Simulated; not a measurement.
# O6CoHSr2, PBE: a self-consistent calculation at fixed positions

Program: an electronic-structure code (development build), plane waves with its own PAW datasets. The cell is a known structure type with other elements put in, then strained and with its atoms displaced. It was generated, and needn't be a real material.

## Input

Lengths are in Å, energies in eV and positions fractional. Keys for the starting density, mixing and convergence are left out.

```yaml
crystal:
  lattice:
    - [0.0869, 5.641489, 0.006374]
    - [5.37625, 0.0869, 0.012279]
    - [2.722799, 2.859639, -3.862436]
  atoms:
    - { symbol: O, position: [0.210035, 0.356885, 0.974172] }
    - { symbol: O, position: [0.282995, 0.778217, 0.999143] }
    - { symbol: O, position: [0.826045, 0.754587, 0.953249] }
    - { symbol: O, position: [0.679177, 0.237831, 0.01951] }
    - { symbol: Co, position: [0.953116, 0.966196, 0.087958] }
    - { symbol: H, position: [0.516985, 0.464399, 0.004005] }
    - { symbol: Sr, position: [0.738902, 0.24474, 0.484551] }
    - { symbol: Sr, position: [0.2621, 0.746016, 0.511995] }
    - { symbol: O, position: [0.285437, 0.233632, 0.486095] }
    - { symbol: O, position: [0.731767, 0.771999, 0.535028] }
kpoints:
  mp_grid: { grid: [4, 4, 5], shift: [0.0, 0.5, 0.5] }
magnetization:
  spin_polarized: false
scf:
  occupations: { method: fermi_dirac }
  lower_state_search: "off"
hamiltonian:
  pseudopotentials: { kind: paw }
  xc: pbe
basis:
  ecutwfc: 420
```

## Result

- Free energy: -15629.5237 eV per cell, -1562.9524 eV per atom (its zero depends on the PAW datasets)
- Energy extrapolated to zero smearing: -15629.3612 eV per cell
- Valence electrons: 74
- k-points at the start of the run: 40
- Spin: not polarised

Electrons near each atom are the smooth valence density's integral over a sphere (radii in Å: O 0.95, Co 1.39, H 0.66, Sr 1.40). The spheres may overlap, only waves up to 11 Å⁻¹ are summed, and the values aren't ionic charges.

| Atom | Electrons |
|---|---|
| O 1 | 5.48 |
| O 2 | 5.41 |
| O 3 | 5.47 |
| O 4 | 5.46 |
| Co 5 | 17.17 |
| H 6 | 0.39 |
| Sr 7 | 8.13 |
| Sr 8 | 8.20 |
| O 9 | 5.39 |
| O 10 | 5.58 |

Long-wave Fourier components of the smooth valence density, as its integral over the cell times exp(-iG·r), in electrons:

| h k l | d, Å | Re | Im |
|---|---|---|---|
| 1 0 0 | 4.563 | 10.8 | 3.47 |
| 1 0 1 | 4.554 | 16.0 | -3.35 |
| 0 1 0 | 4.424 | 12.9 | 3.89 |
| 0 1 1 | 4.406 | 5.50 | -4.32 |
| 1 1 1 | 3.953 | 11.7 | 0.07 |
| 0 0 1 | 3.872 | 10.2 | -5.06 |
| 1 -1 0 | 3.831 | 9.72 | 1.13 |
| 2 0 1 | 2.820 | 15.4 | -2.37 |
| 1 1 0 | 2.773 | 10.8 | 11.0 |
| 1 1 2 | 2.759 | 9.89 | -4.97 |
| 1 -1 1 | 2.725 | 8.74 | -2.77 |
| 1 -1 -1 | 2.721 | 8.81 | 4.54 |
| 0 2 1 | 2.687 | 14.0 | 2.63 |
| 2 1 1 | 2.408 | 4.25 | 3.17 |

This state isn't known to be the ground state.
